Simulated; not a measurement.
# Sn4Pd4Gd4, PBE: a self-consistent calculation at fixed positions

Program: an electronic-structure code (development build), plane waves with its own PAW datasets. The cell is strained, with displaced atoms. It was generated, and needn't be a real material.

## Input

Lengths are in Å, energies in eV and positions fractional. Keys for the starting density, mixing and convergence are left out.

```yaml
crystal:
  lattice:
    - [7.142767, 0.214768, 0.124505]
    - [0.136429, 4.902806, 0.123216]
    - [0.136022, 0.211911, 7.822561]
  atoms:
    - { symbol: Sn, position: [0.297362, 0.314395, 0.41839] }
    - { symbol: Sn, position: [0.221786, 0.777898, 0.916949] }
    - { symbol: Sn, position: [0.836128, 0.28585, 0.131999] }
    - { symbol: Sn, position: [0.646262, 0.773145, 0.580112] }
    - { symbol: Pd, position: [0.206657, 0.264411, 0.122494] }
    - { symbol: Pd, position: [0.322676, 0.728486, 0.595088] }
    - { symbol: Pd, position: [0.692375, 0.215335, 0.374632] }
    - { symbol: Pd, position: [0.83193, 0.677192, 0.921641] }
    - { symbol: Gd, position: [0.988737, 0.274388, 0.693458] }
    - { symbol: Gd, position: [0.490405, 0.760878, 0.23675] }
    - { symbol: Gd, position: [0.479384, 0.235787, 0.798172] }
    - { symbol: Gd, position: [0.977743, 0.726644, 0.30346] }
kpoints:
  mp_grid: { grid: [3, 4, 3], shift: [0.0, 0.5, 0.5] }
magnetization:
  spin_polarized: false
scf:
  occupations: { method: fermi_dirac }
  lower_state_search: "off"
hamiltonian:
  pseudopotentials: { kind: paw }
  xc: pbe
basis:
  ecutwfc: 420
```

## Result

- Free energy: -89294.5941 eV per cell, -7441.2162 eV per atom (its zero depends on the PAW datasets)
- Energy extrapolated to zero smearing: -89292.8865 eV per cell
- Valence electrons: 200
- k-points at the start of the run: 18
- Spin: not polarised

Electrons near each atom are the smooth valence density's integral over a sphere (radii in Å: Sn 1.40, Pd 1.40, Gd 1.40). The spheres may overlap, only waves up to 11 Å⁻¹ are summed, and the values aren't ionic charges.

| Atom | Electrons |
|---|---|
| Sn 1 | 12.59 |
| Sn 2 | 12.37 |
| Sn 3 | 12.88 |
| Sn 4 | 12.58 |
| Pd 5 | 17.41 |
| Pd 6 | 17.63 |
| Pd 7 | 17.73 |
| Pd 8 | 17.31 |
| Gd 9 | 15.82 |
| Gd 10 | 15.92 |
| Gd 11 | 15.86 |
| Gd 12 | 15.93 |

Long-wave Fourier components of the smooth valence density, as its integral over the cell times exp(-iG·r), in electrons:

| h k l | d, Å | Re | Im |
|---|---|---|---|
| 0 0 1 | 7.812 | -6.31 | -10.2 |
| 1 0 0 | 7.131 | -3.21 | -4.21 |
| 1 0 1 | 5.354 | 25.1 | -4.45 |
| 1 0 -1 | 5.183 | 12.3 | 2.77 |
| 0 1 0 | 4.892 | -12.2 | -0.25 |
| 0 1 1 | 4.244 | -8.75 | -1.88 |
| 1 1 0 | 4.144 | -9.80 | -4.77 |
| 0 1 -1 | 4.054 | 2.61 | -2.11 |
| 1 -1 0 | 3.932 | -10.4 | 6.67 |
| 0 0 2 | 3.906 | -15.0 | 2.26 |
| 1 1 1 | 3.759 | -7.49 | -4.51 |
| 1 1 -1 | 3.571 | -17.0 | -6.61 |
| 2 0 0 | 3.566 | -12.4 | 17.0 |
| 1 -1 -1 | 3.544 | 2.08 | -19.6 |

This state isn't known to be the ground state.
